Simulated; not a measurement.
# V4Pt4Ce2, PBE +U: a self-consistent calculation at fixed positions

Program: an electronic-structure code (development build), plane waves with its own PAW datasets. The cell is a known structure type with other elements put in, at an estimated volume. It was generated, and needn't be a real material.

## Input

Lengths are in Å, energies in eV and positions fractional. Keys for the starting density, mixing and convergence are left out.

```yaml
crystal:
  lattice:
    - [4.18283802, 0.0, 0.0]
    - [0.0, 4.18283802, 0.0]
    - [0.0, 0.0, 9.48237845]
  atoms:
    - { symbol: V, position: [0.0, 0.0, 0.5], spin: 2.0 }
    - { symbol: V, position: [0.5, 0.5, 0.5], spin: 2.0 }
    - { symbol: Pt, position: [0.0, 0.0, 0.0] }
    - { symbol: Pt, position: [0.5, 0.5, 0.0] }
    - { symbol: Pt, position: [0.0, 0.5, 0.6337] }
    - { symbol: Pt, position: [0.5, 0.0, 0.3663] }
    - { symbol: V, position: [0.0, 0.5, 0.8739], spin: 2.0 }
    - { symbol: V, position: [0.5, 0.0, 0.1261], spin: 2.0 }
    - { symbol: Ce, position: [0.0, 0.5, 0.2451], spin: 1.0 }
    - { symbol: Ce, position: [0.5, 0.0, 0.7549], spin: 1.0 }
kpoints:
  mp_grid: { grid: [4, 4, 2], shift: [0.0, 0.0, 0.0] }
magnetization:
  spin_polarized: true
scf:
  occupations: { method: fermi_dirac }
hamiltonian:
  pseudopotentials: { kind: paw }
  xc: pbe
  hubbard:
    projectors: all-electron-ortho-atomic
    sites:
      - { species: Ce, l: f, u_eff: 5.39 }
      - { species: V, l: d, u_eff: 3.91 }
basis:
  ecutwfc: 420
```

## Result

- Free energy: -74878.2006 eV per cell, -7487.8201 eV per atom (its zero depends on the PAW datasets)
- Energy extrapolated to zero smearing: -74878.1005 eV per cell
- Valence electrons: 148
- k-points at the start of the run: 20 (the crystal's symmetry wasn't imposed)
- Spin: collinear
- Total spin moment of the cell: about 0.0 μB

Electrons near each atom are the smooth valence density's integral over a sphere (radii in Å: V 1.40, Pt 1.40, Ce 1.40). The spheres may overlap, only waves up to 11 Å⁻¹ are summed, and the values aren't ionic charges. The spin moments are the program's own, from other spheres that don't overlap.

| Atom | Electrons | Spin moment, μB |
|---|---|---|
| V 1 | 12.66 | 2.30 |
| V 2 | 12.66 | -2.30 |
| Pt 3 | 17.45 | 0.01 |
| Pt 4 | 17.45 | -0.01 |
| Pt 5 | 17.54 | -0.09 |
| Pt 6 | 17.54 | 0.09 |
| V 7 | 13.05 | 1.92 |
| V 8 | 13.05 | -1.92 |
| Ce 9 | 9.46 | 1.00 |
| Ce 10 | 9.46 | -1.00 |

Long-wave Fourier components of the smooth valence density, as its integral over the cell times exp(-iG·r), in electrons:

| h k l | d, Å | Re | Im |
|---|---|---|---|
| 0 0 1 | 9.482 | 4.67 | 0.00 |
| 0 0 2 | 4.741 | 31.1 | 0.00 |
| 0 1 1 | 3.827 | 0.00 | -20.4 |
| 0 1 -1 | 3.827 | 0.00 | 20.4 |
| 1 0 1 | 3.827 | 0.00 | 20.4 |
| 1 0 -1 | 3.827 | 0.00 | -20.4 |
| 0 0 3 | 3.161 | 10.5 | 0.00 |
| 0 1 2 | 3.137 | 0.00 | 5.79 |
| 0 1 -2 | 3.137 | 0.00 | -5.79 |
| 1 0 2 | 3.137 | 0.00 | -5.78 |
| 1 0 -2 | 3.137 | 0.00 | 5.78 |
| 1 1 0 | 2.958 | -8.84 | 0.00 |
| 1 -1 0 | 2.958 | -8.84 | 0.00 |
| 1 1 1 | 2.824 | 6.61 | 0.00 |

This state isn't known to be the ground state. An open f shell has many self-consistent states, and a run often ends in a higher one.
